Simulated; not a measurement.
# Bi2ZnSnSe4, a composed functional: a self-consistent calculation at fixed positions

Program: an electronic-structure code (development build), plane waves with its own PAW datasets. The cell is a known structure type with other elements put in, at an estimated volume. It was generated, and needn't be a real material.

## Input

Lengths are in Å, energies in eV and positions fractional. Keys for the starting density, mixing and convergence are left out.

```yaml
crystal:
  lattice:
    - [0.0, 6.037066, 0.0]
    - [6.037066, 0.0, 0.0]
    - [3.018533, 3.018533, -6.026623]
  atoms:
    - { symbol: Bi, position: [0.0, 0.0, 0.0] }
    - { symbol: Bi, position: [0.75, 0.25, 0.5] }
    - { symbol: Zn, position: [0.25, 0.75, 0.5] }
    - { symbol: Sn, position: [0.5, 0.5, 0.0] }
    - { symbol: Se, position: [0.37161, 0.88441, 0.74358] }
    - { symbol: Se, position: [0.11559, 0.11519, 0.25642] }
    - { symbol: Se, position: [0.88481, 0.37201, 0.74358] }
    - { symbol: Se, position: [0.62799, 0.62839, 0.25642] }
kpoints:
  mp_grid: { grid: [2, 2, 2], shift: [0, 0, 0] }
magnetization:
  spin_polarized: false
scf:
  occupations: { method: gaussian, width: 0.0573 }
hamiltonian:
  pseudopotentials: { kind: paw }
  xc: { exchange: pbe, correlation: pbe, exx: { coeff: 0.251 } }
basis:
  ecutwfc: 420
```

## Result

The hybrid ran on the mesh above. Its free energy and density were then corrected to a 4×4×3 mesh, by adding the change that a PBE run showed between the two meshes.

- Free energy: -56019.6734 eV per cell, -7002.4592 eV per atom (its zero depends on the PAW datasets)
- Valence electrons: 120
- k-points at the start of the run: 4
- Spin: not polarised

Electrons near each atom are the smooth valence density's integral over a sphere (radii in Å: Bi 1.40, Zn 1.40, Sn 1.40, Se 1.40). The spheres may overlap, only waves up to 11 Å⁻¹ are summed, and the values aren't ionic charges.

| Atom | Electrons |
|---|---|
| Bi 1 | 12.99 |
| Bi 2 | 13.00 |
| Zn 3 | 11.09 |
| Sn 4 | 12.26 |
| Se 5 | 15.23 |
| Se 6 | 15.23 |
| Se 7 | 15.23 |
| Se 8 | 15.23 |

Long-wave Fourier components of the smooth valence density, as its integral over the cell times exp(-iG·r), in electrons:

| h k l | d, Å | Re | Im |
|---|---|---|---|
| 0 0 1 | 6.027 | -1.24 | -0.01 |
| 0 1 0 | 5.398 | 2.00 | -1.33 |
| 0 1 1 | 5.398 | 1.99 | 1.33 |
| 1 0 0 | 5.398 | 1.99 | 1.33 |
| 1 0 1 | 5.398 | 2.00 | -1.33 |
| 1 1 1 | 4.269 | 0.66 | 0.00 |
| 1 -1 0 | 4.269 | 0.64 | 0.00 |
| 1 1 0 | 3.483 | 36.2 | -47.5 |
| 1 1 2 | 3.483 | 36.2 | 47.5 |
| 1 -1 1 | 3.483 | 36.2 | -47.5 |
| 1 -1 -1 | 3.483 | 36.2 | 47.5 |
| 0 1 -1 | 3.345 | -1.53 | -0.07 |
| 1 0 -1 | 3.345 | -1.53 | 0.08 |
| 0 1 2 | 3.345 | -1.53 | 0.08 |

This state isn't known to be the ground state.
